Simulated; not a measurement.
# SiSe4, a composed functional: a self-consistent calculation at fixed positions

Program: an electronic-structure code (development build), plane waves with its own PAW datasets. The cell is a known structure type with other elements put in, at an estimated volume. It was generated, and needn't be a real material.

## Input

Lengths are in Å, energies in eV and positions fractional. Keys for the starting density, mixing and convergence are left out.

```yaml
crystal:
  lattice:
    - [-3.420741, 3.420741, 3.420741]
    - [3.420741, -3.420741, 3.420741]
    - [3.420741, 3.420741, -3.420741]
  atoms:
    - { symbol: Si, position: [0.0, 0.0, 0.0] }
    - { symbol: Se, position: [0.344, 0.344, 0.344] }
    - { symbol: Se, position: [0.656, 0.0, 0.0] }
    - { symbol: Se, position: [0.0, 0.0, 0.656] }
    - { symbol: Se, position: [0.0, 0.656, 0.0] }
kpoints:
  mp_grid: { grid: [4, 4, 4], shift: [0.5, 0.5, 0.5] }
magnetization:
  spin_polarized: false
scf:
  occupations: { method: fermi_dirac }
  lower_state_search: "off"
hamiltonian:
  pseudopotentials: { kind: paw }
  xc:
    exchange: { pbe: { weight: 1.0, kappa: 0.476, mu: 0.2751 } }
    correlation: lyp
basis:
  ecutwfc: 420
```

## Result

- Free energy: -22580.6951 eV per cell, -4516.1390 eV per atom (its zero depends on the PAW datasets)
- Energy extrapolated to zero smearing: -22580.5819 eV per cell
- Valence electrons: 68
- k-points at the start of the run: 6
- Spin: not polarised

Electrons near each atom are the smooth valence density's integral over a sphere (radii in Å: Si 1.40, Se 1.40). The spheres may overlap, only waves up to 11 Å⁻¹ are summed, and the values aren't ionic charges.

| Atom | Electrons |
|---|---|
| Si 1 | 5.19 |
| Se 2 | 15.00 |
| Se 3 | 15.00 |
| Se 4 | 15.00 |
| Se 5 | 15.00 |

Long-wave Fourier components of the smooth valence density, as its integral over the cell times exp(-iG·r), in electrons:

| h k l | d, Å | Re | Im |
|---|---|---|---|
| 0 1 -1 | 4.838 | 14.4 | 0.00 |
| 1 0 0 | 4.838 | 14.4 | 0.00 |
| 0 0 1 | 4.838 | 14.4 | 0.00 |
| 0 1 0 | 4.838 | 14.4 | 0.00 |
| 1 0 -1 | 4.838 | 14.4 | 0.00 |
| 1 -1 0 | 4.838 | 14.4 | 0.00 |
| 1 1 -1 | 3.421 | -24.5 | 0.00 |
| 1 -1 1 | 3.421 | -24.5 | 0.00 |
| 1 -1 -1 | 3.421 | -24.5 | 0.00 |
| 0 1 1 | 2.793 | -4.16 | 26.8 |
| 0 1 -2 | 2.793 | -4.16 | 26.8 |
| 0 2 -1 | 2.793 | -4.16 | -26.8 |
| 1 0 1 | 2.793 | -4.16 | 26.8 |
| 1 0 -2 | 2.793 | -4.16 | 26.8 |

This state isn't known to be the ground state.
